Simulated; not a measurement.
# TbTi3B2, PBE +U: a self-consistent calculation at fixed positions

Program: an electronic-structure code (development build), plane waves with its own PAW datasets. The cell is a known structure type with other elements put in, at an estimated volume. It was generated, and needn't be a real material.

## Input

Lengths are in Å, energies in eV and positions fractional. Keys for the starting density, mixing and convergence are left out.

```yaml
crystal:
  lattice:
    - [5.58842739, 0.0, 0.0]
    - [-2.7942142, 4.83972094, 0.0]
    - [0.0, 0.0, 3.0611774]
  atoms:
    - { symbol: Tb, position: [0.0, 0.0, 0.0] }
    - { symbol: Ti, position: [0.5, 0.0, 0.5] }
    - { symbol: Ti, position: [0.5, 0.5, 0.5] }
    - { symbol: Ti, position: [0.0, 0.5, 0.5] }
    - { symbol: B, position: [0.3333, 0.6667, 0.0] }
    - { symbol: B, position: [0.6666, 0.3333, 0.0] }
kpoints:
  mp_grid: { grid: [4, 4, 6], shift: [0.0, 0.0, 0.0] }
magnetization:
  spin_polarized: true
scf:
  occupations: { method: fermi_dirac, width: 0.084 }
hamiltonian:
  pseudopotentials: { kind: paw }
  xc: pbe
  hubbard:
    projectors: all-electron-ortho-atomic
    sites:
      - { species: Tb, l: f, u_eff: 5.16 }
      - { species: Ti, l: d, u_eff: 4.16 }
basis:
  ecutwfc: 420
```

## Result

- Free energy: -17743.8778 eV per cell, -2957.3130 eV per atom (its zero depends on the PAW datasets)
- Energy extrapolated to zero smearing: -17743.8561 eV per cell
- Valence electrons: 61
- k-points at the start of the run: 52 (the crystal's symmetry wasn't imposed)
- Spin: collinear
- Total spin moment of the cell: about -4.5 μB

Electrons near each atom are the smooth valence density's integral over a sphere (radii in Å: Tb 1.40, Ti 1.40, B 1.15). The spheres may overlap, only waves up to 11 Å⁻¹ are summed, and the values aren't ionic charges. The spin moments are the program's own, from other spheres that don't overlap.

| Atom | Electrons | Spin moment, μB |
|---|---|---|
| Tb 1 | 16.94 | -6.25 |
| Ti 2 | 11.30 | 0.44 |
| Ti 3 | 11.30 | 0.44 |
| Ti 4 | 11.30 | 0.44 |
| B 5 | 3.15 | -0.02 |
| B 6 | 3.15 | -0.02 |

Long-wave Fourier components of the smooth valence density, as its integral over the cell times exp(-iG·r), in electrons:

| h k l | d, Å | Re | Im |
|---|---|---|---|
| 0 1 0 | 4.840 | 3.21 | 0.00 |
| 1 -1 0 | 4.840 | 3.21 | 0.00 |
| 1 0 0 | 4.840 | 3.21 | 0.00 |
| 0 0 1 | 3.061 | -7.43 | 0.00 |
| 1 -2 0 | 2.794 | 6.81 | 0.00 |
| 1 1 0 | 2.794 | 6.81 | 0.00 |
| 2 -1 0 | 2.794 | 6.81 | 0.00 |
| 0 1 1 | 2.587 | 15.3 | 0.00 |
| 0 1 -1 | 2.587 | 15.3 | 0.00 |
| 1 -1 1 | 2.587 | 15.3 | 0.00 |
| 1 -1 -1 | 2.587 | 15.3 | 0.00 |
| 1 0 1 | 2.587 | 15.3 | 0.00 |
| 1 0 -1 | 2.587 | 15.3 | 0.00 |
| 0 2 0 | 2.420 | 26.4 | 0.00 |

This state isn't known to be the ground state. An open f shell has many self-consistent states, and a run often ends in a higher one.
